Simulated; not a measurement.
# Ga4Cl8H4, r2SCAN: a self-consistent calculation at fixed positions

Program: an electronic-structure code (development build), plane waves with its own PAW datasets. The cell is strained, with displaced atoms. It was generated, and needn't be a real material.

## Input

Lengths are in Å, energies in eV and positions fractional. Keys for the starting density, mixing and convergence are left out.

```yaml
crystal:
  lattice:
    - [6.22383, 0.07481, 0.024625]
    - [3.039957, -5.987887, 0.100662]
    - [0.570245, 0.153631, -10.058315]
  atoms:
    - { symbol: Ga, position: [0.337731, 0.719571, 0.418544] }
    - { symbol: Ga, position: [0.91973, 0.749126, 0.081032] }
    - { symbol: Ga, position: [0.686473, 0.254164, 0.584248] }
    - { symbol: Ga, position: [0.057002, 0.28033, 0.924536] }
    - { symbol: Cl, position: [0.95761, 0.772126, 0.417166] }
    - { symbol: Cl, position: [0.259798, 0.787699, 0.088907] }
    - { symbol: Cl, position: [0.039757, 0.224649, 0.574854] }
    - { symbol: Cl, position: [0.742822, 0.220113, 0.923311] }
    - { symbol: Cl, position: [0.454473, 0.643255, 0.63926] }
    - { symbol: Cl, position: [0.911964, 0.6402, 0.857028] }
    - { symbol: Cl, position: [0.556723, 0.367239, 0.349755] }
    - { symbol: Cl, position: [0.062918, 0.370237, 0.15154] }
    - { symbol: H, position: [0.425541, 0.870045, 0.373747] }
    - { symbol: H, position: [0.690704, 0.876727, 0.129384] }
    - { symbol: H, position: [0.593169, 0.118386, 0.637573] }
    - { symbol: H, position: [0.298054, 0.128363, 0.866009] }
kpoints:
  mp_grid: { grid: [3, 3, 2], shift: [0.5, 0.5, 0.5] }
magnetization:
  spin_polarized: false
scf:
  occupations: { method: fermi_dirac, width: 0.1266 }
  lower_state_search: "off"
hamiltonian:
  pseudopotentials: { kind: paw }
  xc: r2scan
basis:
  ecutwfc: 500
```

## Result

- Free energy: -23906.3416 eV per cell, -1494.1463 eV per atom (its zero depends on the PAW datasets)
- Energy extrapolated to zero smearing: -23906.3416 eV per cell
- Valence electrons: 112
- k-points at the start of the run: 9
- Spin: not polarised

Electrons near each atom are the smooth valence density's integral over a sphere (radii in Å: Ga 1.40, Cl 1.28, H 0.66). The spheres may overlap, only waves up to 11 Å⁻¹ are summed, and the values aren't ionic charges.

| Atom | Electrons |
|---|---|
| Ga 1 | 12.40 |
| Ga 2 | 12.29 |
| Ga 3 | 12.34 |
| Ga 4 | 12.36 |
| Cl 5 | 6.23 |
| Cl 6 | 6.21 |
| Cl 7 | 6.28 |
| Cl 8 | 6.26 |
| Cl 9 | 6.24 |
| Cl 10 | 6.25 |
| Cl 11 | 6.25 |
| Cl 12 | 6.23 |
| H 13 | 0.75 |
| H 14 | 0.78 |
| H 15 | 0.76 |
| H 16 | 0.70 |

Long-wave Fourier components of the smooth valence density, as its integral over the cell times exp(-iG·r), in electrons:

| h k l | d, Å | Re | Im |
|---|---|---|---|
| 0 0 1 | 10.057 | 0.01 | -1.39 |
| 0 1 0 | 6.022 | -13.3 | 0.53 |
| 1 0 0 | 5.573 | 17.8 | 3.56 |
| 1 1 0 | 5.473 | 16.5 | -1.25 |
| 0 1 -1 | 5.235 | -19.7 | -0.81 |
| 0 1 1 | 5.101 | 21.1 | 0.27 |
| 0 0 2 | 5.029 | 28.8 | -0.71 |
| 1 0 1 | 5.005 | 18.9 | 1.38 |
| 1 1 1 | 4.874 | -20.3 | -0.29 |
| 1 0 -1 | 4.755 | 38.5 | 0.93 |
| 1 1 -1 | 4.743 | -38.3 | 0.71 |
| 0 1 -2 | 3.917 | 2.71 | 2.85 |
| 1 0 2 | 3.851 | 18.2 | 0.34 |
| 0 1 2 | 3.805 | 2.00 | -3.61 |

This state isn't known to be the ground state.
